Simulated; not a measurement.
# SnPb, PBE: a self-consistent calculation at fixed positions

Program: an electronic-structure code (development build), plane waves with its own PAW datasets. The cell is a known structure type with other elements put in, then strained and with its atoms displaced. It was generated, and needn't be a real material.

## Input

Lengths are in Å, energies in eV and positions fractional. Keys for the starting density, mixing and convergence are left out.

```yaml
crystal:
  lattice:
    - [3.638237, 0.001626, 0.008876]
    - [-1.81771, 3.152281, 0.00111]
    - [-1.807742, 1.05809, 4.460038]
  atoms:
    - { symbol: Sn, position: [0.486312, 0.473244, 0.518431] }
    - { symbol: Pb, position: [0.001989, 0.006782, 0.003539] }
kpoints:
  mp_grid: { grid: [6, 6, 4], shift: [0.5, 0.0, 0.0] }
magnetization:
  spin_polarized: false
scf:
  occupations: { method: fermi_dirac }
  lower_state_search: "off"
hamiltonian:
  pseudopotentials: { kind: paw }
  xc: pbe
basis:
  ecutwfc: 420
```

## Result

- Free energy: -17929.9272 eV per cell, -8964.9636 eV per atom (its zero depends on the PAW datasets)
- Energy extrapolated to zero smearing: -17929.9078 eV per cell
- Valence electrons: 28
- k-points at the start of the run: 72
- Spin: not polarised

Electrons near each atom are the smooth valence density's integral over a sphere (radii in Å: Sn 1.40, Pb 1.40). The spheres may overlap, only waves up to 11 Å⁻¹ are summed, and the values aren't ionic charges.

| Atom | Electrons |
|---|---|
| Sn 1 | 12.25 |
| Pb 2 | 12.11 |

Long-wave Fourier components of the smooth valence density, as its integral over the cell times exp(-iG·r), in electrons:

| h k l | d, Å | Re | Im |
|---|---|---|---|
| 0 0 1 | 4.463 | -0.33 | 1.00 |
| 1 0 0 | 3.073 | -0.61 | -0.81 |
| 0 1 0 | 3.067 | -0.52 | -1.72 |
| 1 -1 -1 | 3.065 | -0.65 | 0.12 |
| 0 1 1 | 2.856 | 14.8 | -0.05 |
| 1 -1 0 | 2.853 | 14.8 | -0.42 |
| 1 0 -1 | 2.845 | 14.6 | 1.62 |
| 1 0 1 | 2.302 | 11.5 | -0.37 |
| 1 -1 -2 | 2.291 | 11.4 | 1.31 |
| 0 1 -1 | 2.291 | 11.2 | 1.62 |
| 0 0 2 | 2.231 | 10.9 | -1.59 |
| 0 1 2 | 2.045 | -0.94 | -0.04 |
| 1 -1 1 | 2.043 | -0.83 | 1.08 |
| 1 0 -2 | 2.035 | -0.68 | -1.51 |

This state isn't known to be the ground state.
